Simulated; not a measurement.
# Cd2Ti2O6, r2SCAN: a self-consistent calculation at fixed positions

Program: an electronic-structure code (development build), plane waves with its own PAW datasets. The cell is strained, with displaced atoms. It was generated, and needn't be a real material.

## Input

Lengths are in Å, energies in eV and positions fractional. Keys for the starting density, mixing and convergence are left out.

```yaml
crystal:
  lattice:
    - [2.350647, -1.934182, -4.410911]
    - [-0.045754, 2.81403, -4.257102]
    - [3.412067, 1.867846, 4.427305]
  atoms:
    - { symbol: Cd, position: [0.315226, 0.349783, 0.026807] }
    - { symbol: Cd, position: [0.607195, 0.691023, 0.951324] }
    - { symbol: Ti, position: [0.190057, 0.139328, 0.461118] }
    - { symbol: Ti, position: [0.818423, 0.837588, 0.541483] }
    - { symbol: O, position: [0.576515, 0.941316, 0.766256] }
    - { symbol: O, position: [0.30743, 0.501941, 0.790287] }
    - { symbol: O, position: [0.958777, 0.253463, 0.797064] }
    - { symbol: O, position: [0.486841, 0.022042, 0.242213] }
    - { symbol: O, position: [0.710187, 0.489431, 0.211843] }
    - { symbol: O, position: [0.01306, 0.701999, 0.222334] }
kpoints:
  mp_grid: { grid: [4, 4, 4], shift: [0.5, 0.0, 0.0] }
magnetization:
  spin_polarized: false
scf:
  occupations: { method: fermi_dirac }
  lower_state_search: "off"
hamiltonian:
  pseudopotentials: { kind: paw }
  xc: r2scan
basis:
  ecutwfc: 500
```

## Result

- Free energy: -24953.0808 eV per cell, -2495.3081 eV per atom (its zero depends on the PAW datasets)
- Energy extrapolated to zero smearing: -24953.0410 eV per cell
- Valence electrons: 100
- k-points at the start of the run: 32
- Spin: not polarised

Electrons near each atom are the smooth valence density's integral over a sphere (radii in Å: Cd 1.40, Ti 1.40, O 0.95). The spheres may overlap, only waves up to 11 Å⁻¹ are summed, and the values aren't ionic charges.

| Atom | Electrons |
|---|---|
| Cd 1 | 19.80 |
| Cd 2 | 20.09 |
| Ti 3 | 10.63 |
| Ti 4 | 11.06 |
| O 5 | 5.77 |
| O 6 | 5.86 |
| O 7 | 5.71 |
| O 8 | 5.80 |
| O 9 | 5.73 |
| O 10 | 5.71 |

Long-wave Fourier components of the smooth valence density, as the integral over the cell of the density times exp(-iG·r), in electrons:

| h k l | d, Å | Re | Im |
|---|---|---|---|
| 0 0 1 | 4.946 | 20.4 | 2.21 |
| 1 0 0 | 4.426 | -14.9 | -1.78 |
| 1 1 -1 | 4.350 | -6.85 | -3.39 |
| 0 1 0 | 4.270 | -7.05 | 3.29 |
| 1 0 -1 | 4.027 | -19.2 | -1.46 |
| 0 1 -1 | 3.837 | -22.7 | -0.64 |
| 1 1 0 | 3.780 | -27.4 | -0.99 |
| 1 1 -2 | 2.918 | -26.4 | -1.98 |
| 1 0 1 | 2.861 | -22.5 | -5.74 |
| 0 1 1 | 2.845 | -23.7 | 0.80 |
| 2 1 -1 | 2.674 | 23.5 | 5.37 |
| 1 -1 0 | 2.656 | 27.9 | 9.77 |
| 1 2 -1 | 2.551 | 24.8 | -0.88 |
| 1 0 -2 | 2.548 | -5.33 | -2.88 |

This state isn't known to be the ground state.
